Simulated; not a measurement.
# YS2Pb3, r2SCAN0: a self-consistent calculation at fixed positions

Program: an electronic-structure code (development build), plane waves with its own PAW datasets. The cell is a known structure type with other elements put in, at an estimated volume, with no exact symmetry. It was generated, and needn't be a real material.

## Input

Lengths are in Å, energies in eV and positions fractional. Keys for the starting density, mixing and convergence are left out.

```yaml
crystal:
  lattice:
    - [7.18217546, 0.29210959, 0.09277082]
    - [-3.33811218, 5.79005601, -0.18343779]
    - [0.05125188, -0.08742797, 3.89158383]
  atoms:
    - { symbol: "Y", position: [0.007535, 0.978791, 0.968111] }
    - { symbol: S, position: [0.330939, 0.667843, 0.027831] }
    - { symbol: S, position: [0.661086, 0.320543, 0.932947] }
    - { symbol: Pb, position: [0.477485, 0.979225, 0.46276] }
    - { symbol: Pb, position: [0.474617, 0.505028, 0.565903] }
    - { symbol: Pb, position: [0.990294, 0.504943, 0.445106] }
kpoints:
  mp_grid: { grid: [2, 2, 3], shift: [0, 0, 0] }
magnetization:
  spin_polarized: false
scf:
  occupations: { method: methfessel_paxton, width: 0.0435 }
hamiltonian:
  pseudopotentials: { kind: paw }
  xc: r2scan0
basis:
  ecutwfc: 500
```

## Result

The hybrid ran on the mesh above. Its free energy and density were then corrected to a 3×3×5 mesh, by adding the change that an r2SCAN run showed between the two meshes.

- Free energy: -41424.8486 eV per cell, -6904.1414 eV per atom (its zero depends on the PAW datasets)
- Valence electrons: 65
- k-points at the start of the run: 8
- Spin: not polarised

Electrons near each atom are the smooth valence density's integral over a sphere (radii in Å: Y 1.40, S 1.32, Pb 1.40). The spheres may overlap, only waves up to 11 Å⁻¹ are summed, and the values aren't ionic charges.

| Atom | Electrons |
|---|---|
| Y 1 | 8.54 |
| S 2 | 5.56 |
| S 3 | 5.37 |
| Pb 4 | 12.09 |
| Pb 5 | 12.08 |
| Pb 6 | 11.99 |

Long-wave Fourier components of the smooth valence density, as its integral over the cell times exp(-iG·r), in electrons:

| h k l | d, Å | Re | Im |
|---|---|---|---|
| 1 0 0 | 6.368 | -7.95 | -3.35 |
| 0 1 0 | 5.916 | -7.75 | 3.16 |
| 1 -1 0 | 5.910 | -8.52 | -0.50 |
| 0 0 1 | 3.887 | -13.4 | 0.55 |
| 1 1 0 | 3.584 | 4.32 | -0.57 |
| 2 -1 0 | 3.580 | 4.47 | -4.34 |
| 1 -2 0 | 3.338 | 3.46 | -1.94 |
| 0 1 -1 | 3.321 | 8.22 | 0.87 |
| 1 -1 1 | 3.321 | 11.3 | 7.17 |
| 1 0 1 | 3.319 | 8.90 | -2.12 |
| 1 0 -1 | 3.317 | 11.1 | 4.79 |
| 2 0 0 | 3.184 | 25.7 | 4.90 |
| 0 1 1 | 3.181 | 11.1 | -2.17 |
| 1 -1 -1 | 3.179 | 9.25 | -9.57 |

This state isn't known to be the ground state.
